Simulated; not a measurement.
# Fe2P2N7, r2SCAN: a self-consistent calculation at fixed positions

Program: an electronic-structure code (development build), plane waves with its own PAW datasets. The cell is a known structure type with other elements put in, at an estimated volume. It was generated, and needn't be a real material.

## Input

Lengths are in Å, energies in eV and positions fractional. Keys for the starting density, mixing and convergence are left out.

```yaml
crystal:
  lattice:
    - [3.16813945, 4.26002283, 0.0]
    - [3.53864248, -4.26002283, 0.0]
    - [1.08250426, 0.081162, -4.40641487]
  atoms:
    - { symbol: Fe, position: [0.3197, 0.6995, 0.517] }
    - { symbol: Fe, position: [0.6803, 0.3005, 0.483] }
    - { symbol: P, position: [0.7878, 0.789, 0.9101] }
    - { symbol: P, position: [0.2122, 0.211, 0.0899] }
    - { symbol: "N", position: [0.0, 0.0, 0.0] }
    - { symbol: "N", position: [0.3795, 0.3701, 0.7852] }
    - { symbol: "N", position: [0.6205, 0.6299, 0.2148] }
    - { symbol: "N", position: [0.9379, 0.6405, 0.7259] }
    - { symbol: "N", position: [0.0621, 0.3595, 0.2741] }
    - { symbol: "N", position: [0.6272, 0.9218, 0.7218] }
    - { symbol: "N", position: [0.3728, 0.0782, 0.2782] }
kpoints:
  mp_grid: { grid: [4, 4, 4], shift: [0.5, 0.5, 0.0] }
magnetization:
  spin_polarized: false
scf:
  occupations: { method: fermi_dirac }
  lower_state_search: "off"
hamiltonian:
  pseudopotentials: { kind: paw }
  xc: r2scan
basis:
  ecutwfc: 500
```

## Result

- Free energy: -13174.1129 eV per cell, -1197.6466 eV per atom (its zero depends on the PAW datasets)
- Energy extrapolated to zero smearing: -13173.9740 eV per cell
- Valence electrons: 77
- k-points at the start of the run: 32
- Spin: not polarised

Electrons near each atom are the smooth valence density's integral over a sphere (radii in Å: Fe 1.40, P 1.39, N 1.02). The spheres may overlap, only waves up to 11 Å⁻¹ are summed, and the values aren't ionic charges.

| Atom | Electrons |
|---|---|
| Fe 1 | 15.45 |
| Fe 2 | 15.45 |
| P 3 | 9.05 |
| P 4 | 9.05 |
| N 5 | 5.34 |
| N 6 | 5.02 |
| N 7 | 5.02 |
| N 8 | 5.02 |
| N 9 | 5.02 |
| N 10 | 4.99 |
| N 11 | 4.99 |

Long-wave Fourier components of the smooth valence density, as its integral over the cell times exp(-iG·r), in electrons:

| h k l | d, Å | Re | Im |
|---|---|---|---|
| 0 1 0 | 5.291 | -6.51 | 0.00 |
| 1 0 0 | 5.058 | -10.2 | 0.00 |
| 0 0 1 | 4.406 | -18.3 | 0.00 |
| 1 -1 0 | 4.259 | -5.92 | 0.00 |
| 0 1 1 | 3.739 | 1.97 | 0.00 |
| 1 0 1 | 3.703 | 10.8 | 0.00 |
| 1 1 0 | 3.253 | 10.4 | 0.00 |
| 0 1 -1 | 3.117 | 17.7 | 0.00 |
| 1 -1 1 | 3.091 | 23.8 | 0.00 |
| 1 0 -1 | 3.039 | 14.8 | 0.00 |
| 1 -1 -1 | 3.035 | 26.0 | 0.00 |
| 1 1 1 | 2.980 | -31.4 | 0.00 |
| 1 -2 0 | 2.648 | 16.1 | 0.00 |
| 0 2 0 | 2.645 | -14.1 | 0.00 |

This state isn't known to be the ground state.
